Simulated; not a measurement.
# Y2Rb2Te8, a composed functional: a self-consistent calculation at fixed positions

Program: an electronic-structure code (development build), plane waves with its own PAW datasets. The cell is a known structure type with other elements put in, at an estimated volume, with no exact symmetry. It was generated, and needn't be a real material.

## Input

Lengths are in Å, energies in eV and positions fractional. Keys for the starting density, mixing and convergence are left out.

```yaml
crystal:
  lattice:
    - [6.67996982, -0.00865889, 0.00709657]
    - [-0.00865889, 6.69862968, -0.01081077]
    - [0.00928203, -0.0141418, 8.76014198]
  atoms:
    - { symbol: "Y", position: [0.264078, 0.23618, 0.487782] }
    - { symbol: "Y", position: [0.76031, 0.752554, 0.477974] }
    - { symbol: Rb, position: [0.225189, 0.239135, 0.972425] }
    - { symbol: Rb, position: [0.774929, 0.746383, 0.015192] }
    - { symbol: Te, position: [0.620502, 0.110682, 0.285659] }
    - { symbol: Te, position: [0.390507, 0.601655, 0.313937] }
    - { symbol: Te, position: [0.887927, 0.370101, 0.313693] }
    - { symbol: Te, position: [0.073357, 0.897541, 0.297743] }
    - { symbol: Te, position: [0.64663, 0.410273, 0.72516] }
    - { symbol: Te, position: [0.372943, 0.899099, 0.725223] }
    - { symbol: Te, position: [0.935975, 0.117498, 0.696454] }
    - { symbol: Te, position: [0.114185, 0.593603, 0.729452] }
kpoints:
  mp_grid: { grid: [3, 3, 2], shift: [0.0, 0.5, 0.0] }
magnetization:
  spin_polarized: false
scf:
  occupations: { method: fermi_dirac }
  lower_state_search: "off"
hamiltonian:
  pseudopotentials: { kind: paw }
  xc:
    exchange: { pbe: { weight: 1.0, kappa: 1.28, mu: 0.2383 } }
    correlation: pbesol
basis:
  ecutwfc: 420
```

## Result

- Free energy: -70450.2746 eV per cell, -5870.8562 eV per atom (its zero depends on the PAW datasets)
- Energy extrapolated to zero smearing: -70450.2360 eV per cell
- Valence electrons: 168
- k-points at the start of the run: 10
- Spin: not polarised

Electrons near each atom are the smooth valence density's integral over a sphere (radii in Å: Y 1.40, Rb 1.40, Te 1.40). The spheres may overlap, only waves up to 11 Å⁻¹ are summed, and the values aren't ionic charges.

| Atom | Electrons |
|---|---|
| Y 1 | 8.87 |
| Y 2 | 8.89 |
| Rb 3 | 7.52 |
| Rb 4 | 7.50 |
| Te 5 | 14.31 |
| Te 6 | 14.18 |
| Te 7 | 14.32 |
| Te 8 | 14.25 |
| Te 9 | 14.14 |
| Te 10 | 14.19 |
| Te 11 | 14.21 |
| Te 12 | 14.18 |

Long-wave Fourier components of the smooth valence density, as its integral over the cell times exp(-iG·r), in electrons:

| h k l | d, Å | Re | Im |
|---|---|---|---|
| 0 0 1 | 8.760 | -34.5 | 0.62 |
| 0 1 0 | 6.699 | 0.48 | -3.22 |
| 1 0 0 | 6.680 | 9.55 | 0.94 |
| 0 1 -1 | 5.330 | -0.41 | 6.19 |
| 1 0 1 | 5.317 | 6.66 | 1.59 |
| 0 1 1 | 5.313 | 0.47 | -1.85 |
| 1 0 -1 | 5.306 | -9.99 | -3.55 |
| 1 -1 0 | 4.736 | -7.11 | -0.68 |
| 1 1 0 | 4.724 | 13.7 | -5.99 |
| 0 0 2 | 4.380 | -56.4 | 15.5 |
| 1 -1 1 | 4.173 | 7.35 | -6.64 |
| 1 -1 -1 | 4.160 | -0.67 | 1.32 |
| 1 1 -1 | 4.159 | -21.1 | 4.58 |
| 1 1 1 | 4.157 | 2.12 | 0.15 |

This state isn't known to be the ground state.
